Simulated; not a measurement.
# Zn2Bi2, a composed functional: a self-consistent calculation at fixed positions

Program: an electronic-structure code (development build), plane waves with its own PAW datasets. The cell is a known structure type with other elements put in, at an estimated volume. It was generated, and needn't be a real material.

## Input

Lengths are in Å, energies in eV and positions fractional. Keys for the starting density, mixing and convergence are left out.

```yaml
crystal:
  lattice:
    - [4.675759, 0.0, 0.0]
    - [0.0, 4.675759, 0.0]
    - [0.0, 0.0, 4.56327]
  atoms:
    - { symbol: Zn, position: [0.0, 0.0, 0.0] }
    - { symbol: Zn, position: [0.5, 0.5, 0.0] }
    - { symbol: Bi, position: [0.0, 0.5, 0.3918] }
    - { symbol: Bi, position: [0.5, 0.0, 0.6082] }
kpoints:
  mp_grid: { grid: [2, 2, 2], shift: [0, 0, 0] }
magnetization:
  spin_polarized: false
scf:
  occupations: { method: fermi_dirac }
hamiltonian:
  pseudopotentials: { kind: paw }
  xc:
    exchange: pbe
    correlation: pbe
    exx: { coeff: 0.439, omega: 0.334 }
basis:
  ecutwfc: 420
```

## Result

The hybrid ran on the mesh above. Its free energy and density were then corrected to a 4×4×4 mesh, by adding the change that a PBE run showed between the two meshes.

- Free energy: -31443.4443 eV per cell, -7860.8611 eV per atom (its zero depends on the PAW datasets)
- Valence electrons: 54
- k-points at the start of the run: 6
- Spin: not polarised

Electrons near each atom are the smooth valence density's integral over a sphere (radii in Å: Zn 1.40, Bi 1.40). The spheres may overlap, only waves up to 11 Å⁻¹ are summed, and the values aren't ionic charges.

| Atom | Electrons |
|---|---|
| Zn 1 | 10.94 |
| Zn 2 | 10.94 |
| Bi 3 | 12.86 |
| Bi 4 | 12.86 |

Long-wave Fourier components of the smooth valence density, as its integral over the cell times exp(-iG·r), in electrons:

| h k l | d, Å | Re | Im |
|---|---|---|---|
| 0 0 1 | 4.563 | 2.95 | 0.00 |
| 1 1 0 | 3.306 | 0.22 | 0.00 |
| 1 -1 0 | 3.306 | 0.22 | 0.00 |
| 0 1 1 | 3.266 | 0.00 | 10.8 |
| 0 1 -1 | 3.266 | 0.00 | -10.8 |
| 1 0 1 | 3.266 | 0.00 | -10.8 |
| 1 0 -1 | 3.266 | 0.00 | 10.8 |
| 1 1 1 | 2.677 | 26.5 | 0.00 |
| 1 1 -1 | 2.677 | 26.5 | 0.00 |
| 1 -1 1 | 2.677 | 26.5 | 0.00 |
| 1 -1 -1 | 2.677 | 26.5 | 0.00 |
| 0 2 0 | 2.338 | 25.8 | 0.00 |
| 2 0 0 | 2.338 | 25.8 | 0.00 |
| 0 0 2 | 2.282 | 16.6 | 0.00 |

This state isn't known to be the ground state.
